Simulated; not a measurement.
# Ca2Cu2F8, r2SCAN: a self-consistent calculation at fixed positions

Program: an electronic-structure code (development build), plane waves with its own PAW datasets. The cell is strained, with displaced atoms. It was generated, and needn't be a real material.

## Input

Lengths are in Å, energies in eV and positions fractional. Keys for the starting density, mixing and convergence are left out.

```yaml
crystal:
  lattice:
    - [-0.114391, 5.342269, -0.025846]
    - [5.397585, -0.114391, -0.00494]
    - [2.646338, 2.638743, -4.987993]
  atoms:
    - { symbol: Ca, position: [0.253123, 0.25011, 0.503885] }
    - { symbol: Ca, position: [0.76063, 0.75245, 0.488747] }
    - { symbol: Cu, position: [0.510413, 0.998701, 0.0003] }
    - { symbol: Cu, position: [0.007425, 0.501031, 0.005716] }
    - { symbol: F, position: [0.812123, 0.299365, 0.747116] }
    - { symbol: F, position: [0.304293, 0.457409, 0.733557] }
    - { symbol: F, position: [0.439019, 0.941599, 0.749503] }
    - { symbol: F, position: [0.936388, 0.79738, 0.749925] }
    - { symbol: F, position: [0.696617, 0.551925, 0.259469] }
    - { symbol: F, position: [0.201565, 0.700123, 0.250441] }
    - { symbol: F, position: [0.047061, 0.197562, 0.253263] }
    - { symbol: F, position: [0.551397, 0.0447, 0.252262] }
kpoints:
  mp_grid: { grid: [4, 4, 4], shift: [0.0, 0.0, 0.0] }
magnetization:
  spin_polarized: false
scf:
  occupations: { method: fermi_dirac }
  lower_state_search: "off"
hamiltonian:
  pseudopotentials: { kind: paw }
  xc: r2scan
basis:
  ecutwfc: 500
```

## Result

- Free energy: -23395.9165 eV per cell, -1949.6597 eV per atom (its zero depends on the PAW datasets)
- Energy extrapolated to zero smearing: -23395.7933 eV per cell
- Valence electrons: 114
- k-points at the start of the run: 36
- Spin: not polarised

Electrons near each atom are the smooth valence density's integral over a sphere (radii in Å: Ca 1.40, Cu 1.40, F 0.96). The spheres may overlap, only waves up to 11 Å⁻¹ are summed, and the values aren't ionic charges.

| Atom | Electrons |
|---|---|
| Ca 1 | 8.58 |
| Ca 2 | 8.60 |
| Cu 3 | 19.70 |
| Cu 4 | 19.23 |
| F 5 | 6.79 |
| F 6 | 6.77 |
| F 7 | 6.76 |
| F 8 | 6.77 |
| F 9 | 6.78 |
| F 10 | 6.79 |
| F 11 | 6.79 |
| F 12 | 6.79 |

Long-wave Fourier components of the smooth valence density, as its integral over the cell times exp(-iG·r), in electrons:

| h k l | d, Å | Re | Im |
|---|---|---|---|
| 0 0 1 | 4.972 | 16.9 | -0.98 |
| 0 1 1 | 4.746 | 1.14 | 0.66 |
| 0 1 0 | 4.737 | -0.01 | 1.20 |
| 1 0 1 | 4.723 | 0.72 | 0.33 |
| 1 0 0 | 4.684 | 0.51 | 0.39 |
| 1 -1 0 | 3.878 | -27.8 | 2.49 |
| 1 1 1 | 3.716 | -27.3 | 1.62 |
| 1 -1 1 | 3.066 | -41.1 | 2.11 |
| 1 -1 -1 | 3.050 | -40.6 | 1.36 |
| 1 1 2 | 2.989 | -38.3 | 3.52 |
| 1 1 0 | 2.965 | -39.6 | 1.13 |
| 1 0 2 | 2.829 | -2.39 | -0.66 |
| 0 1 2 | 2.827 | -1.44 | 1.01 |
| 0 1 -1 | 2.821 | 0.41 | 0.33 |

This state isn't known to be the ground state.
